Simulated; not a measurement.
# Ir4B4Ce2, r2SCAN: a self-consistent calculation at fixed positions

Program: an electronic-structure code (development build), plane waves with its own PAW datasets. The cell matches entry 1510949 of the Crystallography Open Database, at 1.015 times its volume per atom.

## Input

Lengths are in Å, energies in eV and positions fractional. Keys for the starting density, mixing and convergence are left out.

```yaml
crystal:
  lattice:
    - [0.0, 4.71326099, 3.02474868]
    - [5.3494683, 0.0, 3.02474868]
    - [5.3494683, 4.71326099, 0.0]
  atoms:
    - { symbol: Ir, position: [0.75434, 0.49566, 0.49566] }
    - { symbol: Ir, position: [0.49566, 0.75434, 0.75434] }
    - { symbol: Ir, position: [0.24566, 0.50434, 0.50434] }
    - { symbol: Ir, position: [0.50434, 0.24566, 0.24566] }
    - { symbol: B, position: [0.447, 0.803, 0.447] }
    - { symbol: B, position: [0.803, 0.447, 0.803] }
    - { symbol: B, position: [0.553, 0.197, 0.553] }
    - { symbol: B, position: [0.197, 0.553, 0.197] }
    - { symbol: Ce, position: [0.125, 0.125, 0.125] }
    - { symbol: Ce, position: [0.875, 0.875, 0.875] }
kpoints:
  mp_grid: { grid: [4, 4, 4], shift: [0.5, 0.0, 0.5] }
magnetization:
  spin_polarized: false
scf:
  occupations: { method: fermi_dirac }
  lower_state_search: standard
hamiltonian:
  pseudopotentials: { kind: paw }
  xc: r2scan
basis:
  ecutwfc: 500
```

## Result

- Free energy: -61608.5294 eV per cell, -6160.8529 eV per atom (its zero depends on the PAW datasets)
- Energy extrapolated to zero smearing: -61608.3267 eV per cell
- Valence electrons: 104
- k-points at the start of the run: 15
- Spin: not polarised

Electrons near each atom are the smooth valence density's integral over a sphere (radii in Å: Ir 1.40, B 1.15, Ce 1.40). The spheres may overlap, only waves up to 11 Å⁻¹ are summed, and the values aren't ionic charges.

| Atom | Electrons |
|---|---|
| Ir 1 | 16.43 |
| Ir 2 | 16.43 |
| Ir 3 | 16.43 |
| Ir 4 | 16.43 |
| B 5 | 3.13 |
| B 6 | 3.13 |
| B 7 | 3.13 |
| B 8 | 3.13 |
| Ce 9 | 9.28 |
| Ce 10 | 9.28 |

Long-wave Fourier components of the smooth valence density, as its integral over the cell times exp(-iG·r), in electrons:

| h k l | d, Å | Re | Im |
|---|---|---|---|
| 0 0 1 | 4.597 | -17.9 | 0.00 |
| 0 1 0 | 4.597 | -17.9 | 0.00 |
| 1 0 0 | 4.597 | -17.9 | 0.00 |
| 1 1 1 | 4.597 | 17.9 | 0.00 |
| 1 1 2 | 3.536 | -4.66 | 0.00 |
| 1 -1 0 | 3.536 | 4.66 | 0.00 |
| 0 1 2 | 2.921 | -25.5 | 0.00 |
| 0 2 1 | 2.921 | -25.5 | 0.00 |
| 1 2 2 | 2.921 | -25.5 | 0.00 |
| 1 -1 -1 | 2.921 | 25.5 | 0.00 |
| 1 0 2 | 2.698 | 9.03 | 0.00 |
| 1 -1 1 | 2.698 | -9.03 | 0.00 |
| 2 0 1 | 2.698 | 9.03 | 0.00 |
| 2 1 2 | 2.698 | 9.03 | 0.00 |

This state isn't known to be the ground state.
